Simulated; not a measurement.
# BrKCo2O5Ni, r2SCAN: a self-consistent calculation at fixed positions

Program: an electronic-structure code (development build), plane waves with its own PAW datasets. The cell is a crystal's, with a point defect. It was generated, and needn't be a real material.

## Input

Lengths are in Å, energies in eV and positions fractional. Keys for the starting density, mixing and convergence are left out.

```yaml
crystal:
  lattice:
    - [4.04078, 0.016959, 0.032632]
    - [0.016959, 4.090621, -0.024743]
    - [0.062898, -0.047692, 7.783861]
  atoms:
    - { symbol: Br, position: [0.010245, 0.950347, 0.997885] }
    - { symbol: K, position: [0.006664, 0.003648, 0.508221] }
    - { symbol: Co, position: [0.512184, 0.483405, 0.234495] }
    - { symbol: Co, position: [0.47873, 0.516039, 0.736022] }
    - { symbol: O, position: [0.490241, 0.498404, 0.975776] }
    - { symbol: O, position: [0.031597, 0.451536, 0.287301] }
    - { symbol: O, position: [0.461259, 0.020658, 0.320803] }
    - { symbol: O, position: [0.031471, 0.466045, 0.695431] }
    - { symbol: O, position: [0.492168, 0.010198, 0.704086] }
    - { symbol: Ni, position: [0.513118, 0.058526, 0.107973] }
kpoints:
  mp_grid: { grid: [5, 5, 3], shift: [0.5, 0.0, 0.0] }
magnetization:
  spin_polarized: false
scf:
  occupations: { method: fermi_dirac }
  lower_state_search: "off"
hamiltonian:
  pseudopotentials: { kind: paw }
  xc: r2scan
basis:
  ecutwfc: 500
```

## Result

- Free energy: -23274.8618 eV per cell, -2327.4862 eV per atom (its zero depends on the PAW datasets)
- Energy extrapolated to zero smearing: -23274.6556 eV per cell
- Valence electrons: 98
- k-points at the start of the run: 38
- Spin: not polarised

Electrons near each atom are the smooth valence density's integral over a sphere (radii in Å: Br 1.40, K 1.40, Co 1.39, O 0.95, Ni 1.38). The spheres may overlap, only waves up to 11 Å⁻¹ are summed, and the values aren't ionic charges.

| Atom | Electrons |
|---|---|
| Br 1 | 6.17 |
| K 2 | 8.05 |
| Co 3 | 16.99 |
| Co 4 | 16.79 |
| O 5 | 5.57 |
| O 6 | 5.48 |
| O 7 | 5.69 |
| O 8 | 5.50 |
| O 9 | 5.49 |
| Ni 10 | 18.94 |

Long-wave Fourier components of the smooth valence density, as its integral over the cell times exp(-iG·r), in electrons:

| h k l | d, Å | Re | Im |
|---|---|---|---|
| 0 0 1 | 7.783 | 9.72 | -9.17 |
| 0 1 0 | 4.090 | -8.11 | -8.09 |
| 1 0 0 | 4.040 | -37.2 | -3.93 |
| 0 0 2 | 3.891 | -24.9 | -18.5 |
| 0 1 -1 | 3.639 | 9.08 | 6.40 |
| 1 0 1 | 3.610 | -15.0 | 10.3 |
| 0 1 1 | 3.603 | -4.48 | -10.6 |
| 1 0 -1 | 3.562 | -20.5 | -6.19 |
| 1 1 0 | 2.887 | 6.83 | 6.30 |
| 1 -1 0 | 2.862 | 6.53 | -2.14 |
| 0 1 -2 | 2.837 | 34.3 | 9.62 |
| 1 0 2 | 2.826 | 24.8 | 16.4 |
| 0 1 2 | 2.802 | 25.3 | -5.42 |
| 1 0 -2 | 2.780 | 21.5 | -11.3 |

This state isn't known to be the ground state.
